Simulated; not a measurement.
# Ni2ScSn, PBE: a self-consistent calculation at fixed positions

Program: an electronic-structure code (development build), plane waves with its own PAW datasets. The cell is a known structure type with other elements put in, at an estimated volume. It was generated, and needn't be a real material.

## Input

Lengths are in Å, energies in eV and positions fractional. Keys for the starting density, mixing and convergence are left out.

```yaml
crystal:
  lattice:
    - [0.0, 3.188072, 3.188072]
    - [3.188072, 0.0, 3.188072]
    - [3.188072, 3.188072, 0.0]
  atoms:
    - { symbol: Ni, position: [0.25, 0.25, 0.25] }
    - { symbol: Ni, position: [0.75, 0.75, 0.75] }
    - { symbol: Sc, position: [0.0, 0.0, 0.0] }
    - { symbol: Sn, position: [0.5, 0.5, 0.5] }
kpoints:
  mp_grid: { grid: [5, 5, 5], shift: [0.0, 0.0, 0.0] }
magnetization:
  spin_polarized: false
scf:
  occupations: { method: fermi_dirac, width: 0.0221 }
  lower_state_search: "off"
hamiltonian:
  pseudopotentials: { kind: paw }
  xc: pbe
basis:
  ecutwfc: 420
```

## Result

- Free energy: -19841.5849 eV per cell, -4960.3962 eV per atom (its zero depends on the PAW datasets)
- Energy extrapolated to zero smearing: -19841.5822 eV per cell
- Valence electrons: 61
- k-points at the start of the run: 10
- Spin: not polarised

Electrons near each atom are the smooth valence density's integral over a sphere (radii in Å: Ni 1.38, Sc 1.40, Sn 1.40). The spheres may overlap, only waves up to 11 Å⁻¹ are summed, and the values aren't ionic charges.

| Atom | Electrons |
|---|---|
| Ni 1 | 17.61 |
| Ni 2 | 17.61 |
| Sc 3 | 9.63 |
| Sn 4 | 12.37 |

Long-wave Fourier components of the smooth valence density, as its integral over the cell times exp(-iG·r), in electrons:

| h k l | d, Å | Re | Im |
|---|---|---|---|
| 1 1 1 | 3.681 | -2.15 | 0.00 |
| 0 1 0 | 3.681 | -2.15 | 0.00 |
| 1 0 0 | 3.681 | -2.15 | 0.00 |
| 0 0 1 | 3.681 | -2.15 | 0.00 |
| 0 1 1 | 3.188 | -12.9 | 0.00 |
| 1 0 1 | 3.188 | -12.9 | 0.00 |
| 1 1 0 | 3.188 | -12.9 | 0.00 |
| 1 1 2 | 2.254 | 33.7 | 0.00 |
| 1 -1 0 | 2.254 | 33.7 | 0.00 |
| 0 1 -1 | 2.254 | 33.7 | 0.00 |
| 1 0 -1 | 2.254 | 33.7 | 0.00 |
| 1 2 1 | 2.254 | 33.7 | 0.00 |
| 2 1 1 | 2.254 | 33.7 | 0.00 |
| 0 1 2 | 1.923 | -1.08 | 0.00 |

This state isn't known to be the ground state.
